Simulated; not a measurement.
# Se, PBE: a self-consistent calculation at fixed positions

Program: an electronic-structure code (development build), plane waves with its own PAW datasets. The system is an isolated atom, molecule or cluster in a periodic box.

## Input

Lengths are in Å, energies in eV and positions fractional. Keys for the starting density, mixing and convergence are left out.

```yaml
crystal:
  lattice:
    - [6.339798, 0.0, 0.0]
    - [0.0, 8.894797, 0.0]
    - [0.0, 0.0, 8.686854]
  atoms:
    - { symbol: Se, position: [0.012408, 0.411415, 0.20124] }
kpoints:
  mp_grid: { grid: [1, 1, 1], shift: [0.0, 0.0, 0.0] }
magnetization:
  spin_polarized: false
scf:
  occupations: { method: fermi_dirac }
  lower_state_search: "off"
hamiltonian:
  pseudopotentials: { kind: paw }
  xc: pbe
basis:
  ecutwfc: 420
```

## Result

- Free energy: -5465.9326 eV per cell, -5465.9326 eV per atom (its zero depends on the PAW datasets)
- Energy extrapolated to zero smearing: -5465.7417 eV per cell
- Valence electrons: 16
- k-points at the start of the run: 1
- Spin: not polarised

Electrons near each atom are the smooth valence density's integral over a sphere (radii in Å: Se 1.40). The spheres may overlap, only waves up to 11 Å⁻¹ are summed, and the values aren't ionic charges.

| Atom | Electrons |
|---|---|
| Se 1 | 14.45 |

Long-wave Fourier components of the smooth valence density, as its integral over the cell times exp(-iG·r), in electrons:

| h k l | d, Å | Re | Im |
|---|---|---|---|
| 0 1 0 | 8.895 | -12.8 | -8.00 |
| 0 0 1 | 8.687 | 4.55 | -14.4 |
| 1 0 0 | 6.340 | 14.4 | -1.12 |
| 0 1 1 | 6.215 | -10.9 | 9.32 |
| 0 1 -1 | 6.215 | 3.55 | -13.9 |
| 1 1 0 | 5.163 | -12.2 | -6.32 |
| 1 -1 0 | 5.163 | -11.1 | 8.13 |
| 1 0 1 | 5.121 | 3.10 | -13.3 |
| 1 0 -1 | 5.121 | 5.13 | 12.7 |
| 0 2 0 | 4.447 | 5.77 | 11.7 |
| 1 1 1 | 4.438 | -9.23 | 9.24 |
| 1 1 -1 | 4.438 | 2.24 | -12.9 |
| 1 -1 1 | 4.438 | 4.21 | 12.4 |
| 1 -1 -1 | 4.438 | -10.6 | -7.70 |

This state isn't known to be the ground state.
